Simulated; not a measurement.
# Th3N4, PBE: a self-consistent calculation at fixed positions

Program: an electronic-structure code (development build), plane waves with its own PAW datasets. The cell is disordered. It was generated, and needn't be a real material.

## Input

Lengths are in Å, energies in eV and positions fractional. Keys for the starting density, mixing and convergence are left out.

```yaml
crystal:
  lattice:
    - [4.851584, 0.473398, -0.218622]
    - [-0.144518, 5.45702, 0.716988]
    - [0.58657, -1.022486, 4.861668]
  atoms:
    - { symbol: Th, position: [0.072661, 0.231217, 0.435952] }
    - { symbol: Th, position: [0.603037, 0.232775, 0.961313] }
    - { symbol: "N", position: [0.097525, 0.829135, 0.131325] }
    - { symbol: "N", position: [0.057754, 0.717013, 0.509087] }
    - { symbol: Th, position: [0.56354, 0.767424, 0.357422] }
    - { symbol: "N", position: [0.229882, 0.644751, 0.798533] }
    - { symbol: "N", position: [0.563619, 0.326208, 0.473961] }
kpoints:
  mp_grid: { grid: [4, 4, 4], shift: [0.5, 0.5, 0.5] }
magnetization:
  spin_polarized: false
scf:
  occupations: { method: fermi_dirac }
  lower_state_search: "off"
hamiltonian:
  pseudopotentials: { kind: paw }
  xc: pbe
basis:
  ecutwfc: 420
```

## Result

- Free energy: -41235.1175 eV per cell, -5890.7311 eV per atom (its zero depends on the PAW datasets)
- Energy extrapolated to zero smearing: -41235.0226 eV per cell
- Valence electrons: 56
- k-points at the start of the run: 32
- Spin: not polarised

Electrons near each atom are the smooth valence density's integral over a sphere (radii in Å: Th 1.40, N 1.02). The spheres may overlap, only waves up to 11 Å⁻¹ are summed, and the values aren't ionic charges.

| Atom | Electrons |
|---|---|
| Th 1 | 8.65 |
| Th 2 | 8.62 |
| N 3 | 4.52 |
| N 4 | 4.65 |
| Th 5 | 8.61 |
| N 6 | 4.44 |
| N 7 | 4.82 |

Long-wave Fourier components of the smooth valence density, as its integral over the cell times exp(-iG·r), in electrons:

| h k l | d, Å | Re | Im |
|---|---|---|---|
| 0 1 0 | 5.476 | -0.86 | -0.41 |
| 0 0 1 | 4.978 | -8.85 | -6.70 |
| 1 0 0 | 4.861 | -1.99 | -2.53 |
| 0 1 -1 | 3.845 | 0.39 | 3.08 |
| 1 1 0 | 3.766 | 8.16 | 5.40 |
| 1 0 1 | 3.585 | -0.82 | 0.96 |
| 0 1 1 | 3.540 | 4.71 | -4.39 |
| 1 -1 0 | 3.517 | -4.56 | -3.44 |
| 1 0 -1 | 3.380 | -4.74 | 1.00 |
| 1 1 -1 | 3.020 | 9.72 | 2.82 |
| 1 -1 1 | 3.011 | -4.47 | -8.33 |
| 1 1 1 | 2.987 | -1.99 | 6.69 |
| 1 -1 -1 | 2.751 | -3.47 | 1.78 |
| 0 2 0 | 2.738 | -16.2 | 0.28 |

This state isn't known to be the ground state.
